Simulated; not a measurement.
# Ga2H2Sr, PBE: a self-consistent calculation at fixed positions

Program: an electronic-structure code (development build), plane waves with its own PAW datasets. The cell is strained, with displaced atoms. It was generated, and needn't be a real material.

## Input

Lengths are in Å, energies in eV and positions fractional. Keys for the starting density, mixing and convergence are left out.

```yaml
crystal:
  lattice:
    - [2.163453, 3.767913, -0.070014]
    - [-2.184026, 3.779791, -0.030652]
    - [-0.042103, -0.062165, 4.686018]
  atoms:
    - { symbol: Ga, position: [0.313704, 0.347765, 0.459696] }
    - { symbol: Ga, position: [0.670486, 0.677412, 0.5189] }
    - { symbol: H, position: [0.331715, 0.32757, 0.117873] }
    - { symbol: H, position: [0.666621, 0.65364, 0.884458] }
    - { symbol: Sr, position: [0.997632, 0.002455, 0.015845] }
kpoints:
  mp_grid: { grid: [5, 5, 4], shift: [0.5, 0.0, 0.0] }
magnetization:
  spin_polarized: false
scf:
  occupations: { method: fermi_dirac, width: 0.03 }
  lower_state_search: "off"
hamiltonian:
  pseudopotentials: { kind: paw }
  xc: pbe
basis:
  ecutwfc: 420
```

## Result

- Free energy: -11143.9490 eV per cell, -2228.7898 eV per atom (its zero depends on the PAW datasets)
- Energy extrapolated to zero smearing: -11143.9484 eV per cell
- Valence electrons: 38
- k-points at the start of the run: 51
- Spin: not polarised

Electrons near each atom are the smooth valence density's integral over a sphere (radii in Å: Ga 1.40, H 0.66, Sr 1.40). The spheres may overlap, only waves up to 11 Å⁻¹ are summed, and the values aren't ionic charges.

| Atom | Electrons |
|---|---|
| Ga 1 | 12.36 |
| Ga 2 | 12.27 |
| H 3 | 0.70 |
| H 4 | 0.67 |
| Sr 5 | 8.04 |

Long-wave Fourier components of the smooth valence density, as its integral over the cell times exp(-iG·r), in electrons:

| h k l | d, Å | Re | Im |
|---|---|---|---|
| 0 0 1 | 4.684 | -13.5 | -2.16 |
| 0 1 0 | 3.776 | -5.37 | 0.68 |
| 1 1 0 | 3.773 | -6.21 | 0.27 |
| 1 0 0 | 3.757 | -3.83 | -0.36 |
| 1 1 -1 | 2.977 | 10.2 | -0.32 |
| 1 0 -1 | 2.973 | 15.6 | 0.35 |
| 0 1 1 | 2.943 | 9.28 | -0.65 |
| 0 1 -1 | 2.936 | 16.5 | -1.34 |
| 1 1 1 | 2.901 | 17.1 | 0.04 |
| 1 0 1 | 2.890 | 7.67 | 0.18 |
| 0 0 2 | 2.342 | 17.7 | 1.33 |
| 1 2 0 | 2.183 | 18.4 | -1.50 |
| 1 -1 0 | 2.173 | 18.3 | 1.91 |
| 2 1 0 | 2.172 | 18.3 | 0.41 |

This state isn't known to be the ground state.
